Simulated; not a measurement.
# CHf, a composed functional: a self-consistent calculation at fixed positions

Program: an electronic-structure code (development build), plane waves with its own PAW datasets. The cell is a known structure type with other elements put in, then strained and with its atoms displaced. It was generated, and needn't be a real material.

## Input

Lengths are in Å, energies in eV and positions fractional. Keys for the starting density, mixing and convergence are left out.

```yaml
crystal:
  lattice:
    - [0.023656, 2.471707, 2.420577]
    - [2.44023, 0.029614, 2.414618]
    - [2.475189, 2.500708, -0.005345]
  atoms:
    - { symbol: C, position: [0.870803, 0.953031, 0.034039] }
    - { symbol: Hf, position: [0.569968, 0.402859, 0.485213] }
kpoints:
  mp_grid: { grid: [6, 6, 6], shift: [0.5, 0.5, 0.5] }
magnetization:
  spin_polarized: false
scf:
  occupations: { method: gaussian, width: 0.0137 }
  lower_state_search: "off"
hamiltonian:
  pseudopotentials: { kind: paw }
  xc: { exchange: { rpw86: 0.43, slater: 0.57 }, correlation: pbesol }
basis:
  ecutwfc: 420
```

## Result

- Free energy: -15825.7121 eV per cell, -7912.8560 eV per atom (its zero depends on the PAW datasets)
- Energy extrapolated to zero smearing: -15825.7121 eV per cell
- Valence electrons: 30
- k-points at the start of the run: 108
- Spin: not polarised

Electrons near each atom are the smooth valence density's integral over a sphere (radii in Å: C 1.06, Hf 1.40). The spheres may overlap, only waves up to 11 Å⁻¹ are summed, and the values aren't ionic charges.

| Atom | Electrons |
|---|---|
| C 1 | 3.83 |
| Hf 2 | 24.17 |

Long-wave Fourier components of the smooth valence density, as its integral over the cell times exp(-iG·r), in electrons:

| h k l | d, Å | Re | Im |
|---|---|---|---|
| 0 0 1 | 2.850 | -14.4 | -2.06 |
| 1 1 1 | 2.842 | -14.7 | -2.55 |
| 1 0 0 | 2.806 | -13.5 | 8.79 |
| 0 1 0 | 2.797 | -11.4 | -8.84 |
| 1 0 1 | 2.471 | 15.7 | -4.00 |
| 0 1 1 | 2.445 | 13.2 | 9.76 |
| 1 1 0 | 2.420 | 15.3 | 4.15 |
| 1 1 2 | 1.759 | 10.2 | 4.07 |
| 2 1 1 | 1.729 | 9.71 | -0.98 |
| 0 1 -1 | 1.729 | 9.24 | 5.28 |
| 1 0 -1 | 1.724 | 8.95 | -4.39 |
| 1 -1 0 | 1.718 | 5.58 | -8.20 |
| 1 2 1 | 1.716 | 6.56 | 8.22 |
| 1 0 2 | 1.496 | -7.24 | 2.08 |

This state isn't known to be the ground state.
